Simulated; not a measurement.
# RbS2, PBE: a self-consistent calculation at fixed positions

Program: an electronic-structure code (development build), plane waves with its own PAW datasets. The cell is a crystal's, with a point defect. It was generated, and needn't be a real material.

## Input

Lengths are in Å, energies in eV and positions fractional. Keys for the starting density, mixing and convergence are left out.

```yaml
crystal:
  lattice:
    - [4.011505, -0.004152, -0.018151]
    - [-2.009348, 3.394731, 0.01368]
    - [-2.041099, 1.142962, 7.588407]
  atoms:
    - { symbol: Rb, position: [0.970937, 0.986088, 0.976551] }
    - { symbol: S, position: [0.232322, 0.791393, 0.7123] }
    - { symbol: S, position: [0.725497, 0.190593, 0.32241] }
kpoints:
  mp_grid: { grid: [5, 5, 3], shift: [0.0, 0.5, 0.5] }
magnetization:
  spin_polarized: false
scf:
  occupations: { method: fermi_dirac }
  lower_state_search: "off"
hamiltonian:
  pseudopotentials: { kind: paw }
  xc: pbe
basis:
  ecutwfc: 420
```

## Result

- Free energy: -5068.8797 eV per cell, -1689.6266 eV per atom (its zero depends on the PAW datasets)
- Energy extrapolated to zero smearing: -5068.7320 eV per cell
- Valence electrons: 21
- k-points at the start of the run: 38
- Spin: not polarised

Electrons near each atom are the smooth valence density's integral over a sphere (radii in Å: Rb 1.40, S 1.32). The spheres may overlap, only waves up to 11 Å⁻¹ are summed, and the values aren't ionic charges.

| Atom | Electrons |
|---|---|
| Rb 1 | 7.51 |
| S 2 | 4.91 |
| S 3 | 4.78 |

Long-wave Fourier components of the smooth valence density, as its integral over the cell times exp(-iG·r), in electrons:

| h k l | d, Å | Re | Im |
|---|---|---|---|
| 0 0 1 | 7.577 | 3.95 | 1.55 |
| 0 0 2 | 3.789 | -0.27 | 2.69 |
| 1 -1 -1 | 3.422 | 5.13 | -0.15 |
| 1 0 0 | 3.408 | 4.60 | 0.80 |
| 0 1 0 | 3.354 | 6.61 | 0.57 |
| 1 0 -1 | 3.307 | -0.69 | -1.15 |
| 1 -1 0 | 3.298 | -0.97 | 0.00 |
| 0 1 1 | 3.253 | -1.27 | 1.37 |
| 1 -1 -2 | 2.965 | 8.44 | 0.54 |
| 1 0 1 | 2.941 | 8.51 | 1.41 |
| 0 1 -1 | 2.910 | 7.81 | 0.40 |
| 1 0 -2 | 2.757 | 6.20 | 0.56 |
| 1 -1 1 | 2.739 | 5.98 | 0.75 |
| 0 1 2 | 2.723 | 4.78 | 1.07 |

This state isn't known to be the ground state.
